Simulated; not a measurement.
# KNO2, PBE: a self-consistent calculation at fixed positions

Program: an electronic-structure code (development build), plane waves with its own PAW datasets. The cell is disordered. It was generated, and needn't be a real material.

## Input

Lengths are in Å, energies in eV and positions fractional. Keys for the starting density, mixing and convergence are left out.

```yaml
crystal:
  lattice:
    - [4.52207, -0.137406, -0.342099]
    - [-0.08964, 3.660024, 0.345288]
    - [-0.201076, 0.602277, 4.589866]
  atoms:
    - { symbol: K, position: [0.508929, 0.605273, 0.071647] }
    - { symbol: "N", position: [0.028227, 0.075849, 0.099891] }
    - { symbol: O, position: [0.950484, 0.894011, 0.520627] }
    - { symbol: O, position: [0.71459, 0.231612, 0.658892] }
kpoints:
  mp_grid: { grid: [4, 5, 4], shift: [0.5, 0.0, 0.5] }
magnetization:
  spin_polarized: false
scf:
  occupations: { method: fermi_dirac }
  lower_state_search: "off"
hamiltonian:
  pseudopotentials: { kind: paw }
  xc: pbe
basis:
  ecutwfc: 420
```

## Result

- Free energy: -3046.6391 eV per cell, -761.6598 eV per atom (its zero depends on the PAW datasets)
- Energy extrapolated to zero smearing: -3046.5670 eV per cell
- Valence electrons: 26
- k-points at the start of the run: 40
- Spin: not polarised

Electrons near each atom are the smooth valence density's integral over a sphere (radii in Å: K 1.40, N 1.02, O 0.95). The spheres may overlap, only waves up to 11 Å⁻¹ are summed, and the values aren't ionic charges.

| Atom | Electrons |
|---|---|
| K 1 | 7.84 |
| N 2 | 4.15 |
| O 3 | 5.15 |
| O 4 | 5.21 |

Long-wave Fourier components of the smooth valence density, as the integral over the cell of the density times exp(-iG·r), in electrons:

| h k l | d, Å | Re | Im |
|---|---|---|---|
| 1 0 0 | 4.500 | 1.23 | 6.33 |
| 0 0 1 | 4.489 | 1.34 | -0.22 |
| 0 1 0 | 3.582 | 2.85 | 0.10 |
| 1 0 -1 | 3.371 | -1.71 | -4.13 |
| 0 1 1 | 3.155 | -1.18 | 2.42 |
| 1 0 1 | 3.015 | -9.40 | -3.75 |
| 1 -1 0 | 2.852 | 6.50 | 1.68 |
| 1 1 0 | 2.756 | 11.7 | -0.25 |
| 1 -1 -1 | 2.728 | 1.88 | 10.9 |
| 0 1 -1 | 2.543 | -7.49 | 0.24 |
| 1 1 1 | 2.460 | -2.86 | -6.66 |
| 1 1 -1 | 2.251 | 3.59 | -7.08 |
| 2 0 0 | 2.250 | 5.36 | -0.81 |
| 0 0 2 | 2.244 | 4.84 | -8.96 |

This state isn't known to be the ground state.
